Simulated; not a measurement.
# Zn3Pd2Ce, PBE: a self-consistent calculation at fixed positions

Program: an electronic-structure code (development build), plane waves with its own PAW datasets. The cell is a slab in vacuum. It was generated, and needn't be a real material.

## Input

Lengths are in Å, energies in eV and positions fractional. Keys for the starting density, mixing and convergence are left out.

```yaml
crystal:
  lattice:
    - [6.85623, 0.0, 0.0]
    - [2.154875, 4.9535, 0.0]
    - [0.0, 0.0, 19.83584017]
  atoms:
    - { symbol: Zn, position: [0.220614, 0.659002, 0.50630052], spin: 0.0 }
    - { symbol: Zn, position: [0.269368, 0.115396, 0.5135172], spin: 0.0 }
    - { symbol: Zn, position: [0.984397, 0.477816, 0.42851727], spin: 0.0 }
    - { symbol: Pd, position: [0.916435, 0.577435, 0.57148273], spin: 1.0 }
    - { symbol: Pd, position: [0.542079, 0.755712, 0.46458315], spin: 1.0 }
    - { symbol: Ce, position: [0.71638, 0.123082, 0.52116178], spin: 1.0 }
kpoints:
  mp_grid: { grid: [3, 4, 1], shift: [0.5, 0.5, 0.0] }
magnetization:
  spin_polarized: true
scf:
  occupations: { method: fermi_dirac, width: 0.0121 }
hamiltonian:
  pseudopotentials: { kind: paw }
  xc: pbe
efield:
  axis: 3
  dipole_correction: true
basis:
  ecutwfc: 420
```

## Result

- Free energy: -30476.0160 eV per cell, -5079.3360 eV per atom (its zero depends on the PAW datasets)
- Energy extrapolated to zero smearing: -30476.0143 eV per cell
- Valence electrons: 84
- k-points at the start of the run: 6
- Spin: collinear
- Total spin moment of the cell: about 1.9 μB

Electrons near each atom are the smooth valence density's integral over a sphere (radii in Å: Zn 1.40, Pd 1.40, Ce 1.40). The spheres may overlap, only waves up to 11 Å⁻¹ are summed, and the values aren't ionic charges. The spin moments are the program's own, from other spheres that don't overlap.

| Atom | Electrons | Spin moment, μB |
|---|---|---|
| Zn 1 | 11.16 | 0.03 |
| Zn 2 | 11.29 | 0.02 |
| Zn 3 | 10.95 | 0.01 |
| Pd 4 | 17.13 | 0.04 |
| Pd 5 | 17.24 | 0.04 |
| Ce 6 | 9.29 | 1.18 |

Long-wave Fourier components of the smooth valence density, as its integral over the cell times exp(-iG·r), in electrons:

| h k l | d, Å | Re | Im |
|---|---|---|---|
| 0 0 1 | 19.836 | -79.4 | 1.65 |
| 0 0 2 | 9.918 | 66.7 | -2.73 |
| 0 0 3 | 6.612 | -49.3 | 2.90 |
| 1 0 0 | 6.287 | 7.98 | 0.83 |
| 1 0 1 | 5.993 | -7.80 | 4.89 |
| 1 0 -1 | 5.993 | -3.97 | -4.24 |
| 1 0 2 | 5.310 | 3.39 | -11.8 |
| 1 0 -2 | 5.310 | -2.80 | 4.93 |
| 1 1 0 | 4.973 | -25.9 | -10.6 |
| 0 0 4 | 4.959 | 31.0 | -2.22 |
| 0 1 0 | 4.954 | -15.3 | 17.4 |
| 1 1 1 | 4.824 | 18.6 | 8.88 |
| 1 1 -1 | 4.824 | 27.6 | 11.1 |
| 0 1 1 | 4.806 | 13.5 | -16.7 |

This state isn't known to be the ground state. An open f shell has many self-consistent states, and a run often ends in a higher one.
